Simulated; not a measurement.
# Sc3Ag3Sn3, r2SCAN: a self-consistent calculation at fixed positions

Program: an electronic-structure code (development build), plane waves with its own PAW datasets. The cell is a crystal's, with a point defect. It was generated, and needn't be a real material.

## Input

Lengths are in Å, energies in eV and positions fractional. Keys for the starting density, mixing and convergence are left out.

```yaml
crystal:
  lattice:
    - [3.561531, 5.906699, 0.041198]
    - [-3.674051, 5.971662, 0.256049]
    - [-0.131635, 0.105145, 4.329713]
  atoms:
    - { symbol: Sc, position: [0.549483, 0.465143, 0.508916] }
    - { symbol: Sc, position: [0.462627, 0.00697, 0.525497] }
    - { symbol: Sc, position: [0.96646, 0.580599, 0.484798] }
    - { symbol: Ag, position: [0.248714, 0.791569, 0.081817] }
    - { symbol: Ag, position: [0.788049, 0.945524, 0.967909] }
    - { symbol: Sn, position: [0.992714, 0.249027, 0.948775] }
    - { symbol: Sn, position: [0.664942, 0.674234, 0.973622] }
    - { symbol: Sn, position: [0.319484, 0.350787, 0.011085] }
    - { symbol: Ag, position: [0.033465, 0.966702, 0.465351] }
kpoints:
  mp_grid: { grid: [3, 3, 4], shift: [0.5, 0.0, 0.5] }
magnetization:
  spin_polarized: false
scf:
  occupations: { method: fermi_dirac }
  lower_state_search: "off"
hamiltonian:
  pseudopotentials: { kind: paw }
  xc: r2scan
basis:
  ecutwfc: 500
```

## Result

- Free energy: -47350.5938 eV per cell, -5261.1771 eV per atom (its zero depends on the PAW datasets)
- Energy extrapolated to zero smearing: -47350.5268 eV per cell
- Valence electrons: 132
- k-points at the start of the run: 18
- Spin: not polarised

Electrons near each atom are the smooth valence density's integral over a sphere (radii in Å: Sc 1.40, Ag 1.40, Sn 1.40). The spheres may overlap, only waves up to 11 Å⁻¹ are summed, and the values aren't ionic charges.

| Atom | Electrons |
|---|---|
| Sc 1 | 9.44 |
| Sc 2 | 9.44 |
| Sc 3 | 9.53 |
| Ag 4 | 18.46 |
| Ag 5 | 18.31 |
| Sn 6 | 12.43 |
| Sn 7 | 12.75 |
| Sn 8 | 12.48 |
| Ag 9 | 18.41 |

Long-wave Fourier components of the smooth valence density, as the integral over the cell of the density times exp(-iG·r), in electrons:

| h k l | d, Å | Re | Im |
|---|---|---|---|
| 0 1 0 | 6.216 | 16.7 | 17.0 |
| 1 0 0 | 6.127 | 12.8 | -1.41 |
| 1 1 0 | 5.933 | 11.5 | 1.21 |
| 0 0 1 | 4.320 | 20.1 | -2.53 |
| 0 1 1 | 3.682 | 7.18 | 2.70 |
| 1 -1 0 | 3.612 | 19.3 | 3.82 |
| 1 1 1 | 3.576 | -4.91 | -8.39 |
| 1 0 -1 | 3.574 | 8.88 | 3.94 |
| 1 2 0 | 3.494 | 14.7 | 18.2 |
| 1 0 1 | 3.489 | -15.2 | -0.26 |
| 2 1 0 | 3.446 | 8.64 | -17.1 |
| 0 1 -1 | 3.427 | -8.52 | 4.82 |
| 1 1 -1 | 3.414 | -6.16 | 12.4 |
| 0 2 0 | 3.108 | 10.4 | 17.7 |

This state isn't known to be the ground state.
